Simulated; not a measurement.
# Sr8Cl15I, r2SCAN: a self-consistent calculation at fixed positions

Program: an electronic-structure code (development build), plane waves with its own PAW datasets. The cell is a crystal's, with a point defect. It was generated, and needn't be a real material.

## Input

Lengths are in Å, energies in eV and positions fractional. Keys for the starting density, mixing and convergence are left out.

```yaml
crystal:
  lattice:
    - [0.103712, 6.980198, 7.105752]
    - [7.057216, 0.088717, 7.120746]
    - [7.002834, 6.940811, 0.143099]
  atoms:
    - { symbol: Sr, position: [0.995478, 0.031155, 0.95103] }
    - { symbol: Sr, position: [0.991267, 0.975716, 0.519861] }
    - { symbol: Sr, position: [0.010519, 0.513541, 0.92439] }
    - { symbol: Sr, position: [0.994345, 0.50066, 0.503361] }
    - { symbol: Sr, position: [0.495576, 0.951344, 0.050551] }
    - { symbol: Sr, position: [0.469438, 0.951445, 0.544625] }
    - { symbol: Sr, position: [0.46998, 0.515939, 0.961672] }
    - { symbol: Sr, position: [0.464251, 0.549221, 0.543257] }
    - { symbol: Cl, position: [0.147475, 0.121495, 0.147466] }
    - { symbol: Cl, position: [0.15211, 0.106865, 0.602663] }
    - { symbol: Cl, position: [0.122649, 0.642127, 0.100004] }
    - { symbol: Cl, position: [0.143909, 0.676861, 0.600338] }
    - { symbol: Cl, position: [0.616557, 0.108353, 0.139982] }
    - { symbol: Cl, position: [0.578635, 0.166123, 0.652151] }
    - { symbol: Cl, position: [0.6232, 0.674953, 0.141571] }
    - { symbol: Cl, position: [0.632213, 0.633283, 0.58075] }
    - { symbol: Cl, position: [0.409737, 0.323792, 0.463913] }
    - { symbol: Cl, position: [0.380829, 0.367343, 0.864096] }
    - { symbol: I, position: [0.418607, 0.894509, 0.35595] }
    - { symbol: Cl, position: [0.373521, 0.852295, 0.874592] }
    - { symbol: Cl, position: [0.897975, 0.374529, 0.349172] }
    - { symbol: Cl, position: [0.902539, 0.349022, 0.84246] }
    - { symbol: Cl, position: [0.797226, 0.953494, 0.42182] }
    - { symbol: Cl, position: [0.870264, 0.910019, 0.842578] }
kpoints:
  mp_grid: { grid: [3, 3, 3], shift: [0.0, 0.5, 0.5] }
magnetization:
  spin_polarized: false
scf:
  occupations: { method: fermi_dirac, width: 0.1439 }
  lower_state_search: "off"
hamiltonian:
  pseudopotentials: { kind: paw }
  xc: r2scan
basis:
  ecutwfc: 500
```

## Result

- Free energy: -52272.8042 eV per cell, -2178.0335 eV per atom (its zero depends on the PAW datasets)
- Energy extrapolated to zero smearing: -52272.8034 eV per cell
- Valence electrons: 202
- k-points at the start of the run: 14
- Spin: not polarised

Electrons near each atom are the smooth valence density's integral over a sphere (radii in Å: Sr 1.40, Cl 1.28, I 1.40). The spheres may overlap, only waves up to 11 Å⁻¹ are summed, and the values aren't ionic charges.

| Atom | Electrons |
|---|---|
| Sr 1 | 8.01 |
| Sr 2 | 8.17 |
| Sr 3 | 7.94 |
| Sr 4 | 7.93 |
| Sr 5 | 8.46 |
| Sr 6 | 8.34 |
| Sr 7 | 7.99 |
| Sr 8 | 8.24 |
| Cl 9 | 6.26 |
| Cl 10 | 6.34 |
| Cl 11 | 6.25 |
| Cl 12 | 6.43 |
| Cl 13 | 6.27 |
| Cl 14 | 6.30 |
| Cl 15 | 6.43 |
| Cl 16 | 6.41 |
| Cl 17 | 6.24 |
| Cl 18 | 6.32 |
| I 19 | 15.62 |
| Cl 20 | 6.33 |
| Cl 21 | 6.22 |
| Cl 22 | 6.34 |
| Cl 23 | 6.27 |
| Cl 24 | 6.32 |

Long-wave Fourier components of the smooth valence density, as its integral over the cell times exp(-iG·r), in electrons:

| h k l | d, Å | Re | Im |
|---|---|---|---|
| 1 1 1 | 8.186 | -12.3 | 20.4 |
| 0 1 0 | 8.048 | 16.0 | 11.7 |
| 1 0 0 | 8.027 | -14.7 | -9.96 |
| 0 0 1 | 7.967 | -13.6 | 6.77 |
| 1 1 0 | 7.040 | -5.73 | -13.2 |
| 0 1 1 | 6.977 | 0.38 | -16.2 |
| 1 0 1 | 6.915 | 9.05 | 11.4 |
| 1 2 1 | 5.012 | -12.6 | -3.20 |
| 2 1 1 | 4.979 | 9.59 | -9.33 |
| 1 1 2 | 4.928 | 11.9 | 7.57 |
| 1 0 -1 | 4.901 | 5.68 | -9.03 |
| 1 -1 0 | 4.895 | -11.9 | 11.9 |
| 0 1 -1 | 4.889 | -10.4 | 8.28 |
| 2 2 1 | 4.285 | 15.7 | -3.87 |

This state isn't known to be the ground state.
